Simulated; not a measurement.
# Bi2O9SrTa2, a composed functional: a self-consistent calculation at fixed positions

Program: an electronic-structure code (development build), plane waves with its own PAW datasets. The cell matches entry 1531920 of the Crystallography Open Database, at 1.000 times its volume per atom.

## Input

Lengths are in Å, energies in eV and positions fractional. Keys for the starting density, mixing and convergence are left out.

```yaml
crystal:
  lattice:
    - [-1.9635, 1.9635, 12.571]
    - [1.9635, -1.9635, 12.571]
    - [1.9635, 1.9635, -12.571]
  atoms:
    - { symbol: Bi, position: [0.2007, 0.2007, 0.0] }
    - { symbol: Bi, position: [0.7993, 0.7993, 0.0] }
    - { symbol: O, position: [0.5, 0.5, 0.0] }
    - { symbol: O, position: [0.3479, 0.3479, 0.0] }
    - { symbol: O, position: [0.6521, 0.6521, 0.0] }
    - { symbol: Sr, position: [0.0, 0.0, 0.0] }
    - { symbol: O, position: [0.75, 0.25, 0.5] }
    - { symbol: O, position: [0.25, 0.75, 0.5] }
    - { symbol: O, position: [0.5756, 0.0756, 0.5] }
    - { symbol: O, position: [0.0756, 0.5756, 0.5] }
    - { symbol: O, position: [0.4244, 0.9244, 0.5] }
    - { symbol: O, position: [0.9244, 0.4244, 0.5] }
    - { symbol: Ta, position: [0.414, 0.414, 0.0] }
    - { symbol: Ta, position: [0.586, 0.586, 0.0] }
kpoints:
  mp_grid: { grid: [5, 5, 6], shift: [0.0, 0.0, 0.0] }
magnetization:
  spin_polarized: false
scf:
  occupations: { method: fermi_dirac }
  lower_state_search: "off"
hamiltonian:
  pseudopotentials: { kind: paw }
  xc:
    exchange: { pbe: { weight: 1.0, kappa: 0.521, mu: 0.1471 } }
    correlation: pbe
basis:
  ecutwfc: 420
```

## Result

- Free energy: -52716.6201 eV per cell, -3765.4729 eV per atom (its zero depends on the PAW datasets)
- Energy extrapolated to zero smearing: -52716.6090 eV per cell
- Valence electrons: 120
- k-points at the start of the run: 48
- Spin: not polarised

Electrons near each atom are the smooth valence density's integral over a sphere (radii in Å: Bi 1.40, O 0.95, Sr 1.40, Ta 1.40). The spheres may overlap, only waves up to 11 Å⁻¹ are summed, and the values aren't ionic charges.

| Atom | Electrons |
|---|---|
| Bi 1 | 12.55 |
| Bi 2 | 12.55 |
| O 3 | 5.69 |
| O 4 | 5.88 |
| O 5 | 5.88 |
| Sr 6 | 8.06 |
| O 7 | 5.62 |
| O 8 | 5.62 |
| O 9 | 5.78 |
| O 10 | 5.78 |
| O 11 | 5.78 |
| O 12 | 5.78 |
| Ta 13 | 12.67 |
| Ta 14 | 12.67 |

Long-wave Fourier components of the smooth valence density, as its integral over the cell times exp(-iG·r), in electrons:

| h k l | d, Å | Re | Im |
|---|---|---|---|
| 1 1 -1 | 12.571 | 1.91 | 0.00 |
| 2 2 -2 | 6.285 | 5.04 | 0.00 |
| 3 3 -3 | 4.190 | -21.3 | 0.00 |
| 1 0 -1 | 3.880 | -13.2 | 0.00 |
| 0 1 0 | 3.880 | -13.2 | 0.00 |
| 0 1 -1 | 3.880 | -13.2 | 0.00 |
| 1 0 0 | 3.880 | -13.2 | 0.00 |
| 2 1 -2 | 3.556 | -3.69 | 0.00 |
| 1 2 -2 | 3.556 | -3.69 | 0.00 |
| 1 2 -1 | 3.556 | -3.69 | 0.00 |
| 2 1 -1 | 3.556 | -3.69 | 0.00 |
| 4 4 -4 | 3.143 | -11.9 | 0.00 |
| 2 3 -3 | 3.095 | 27.7 | 0.00 |
| 3 2 -3 | 3.095 | 27.7 | 0.00 |

This state isn't known to be the ground state.
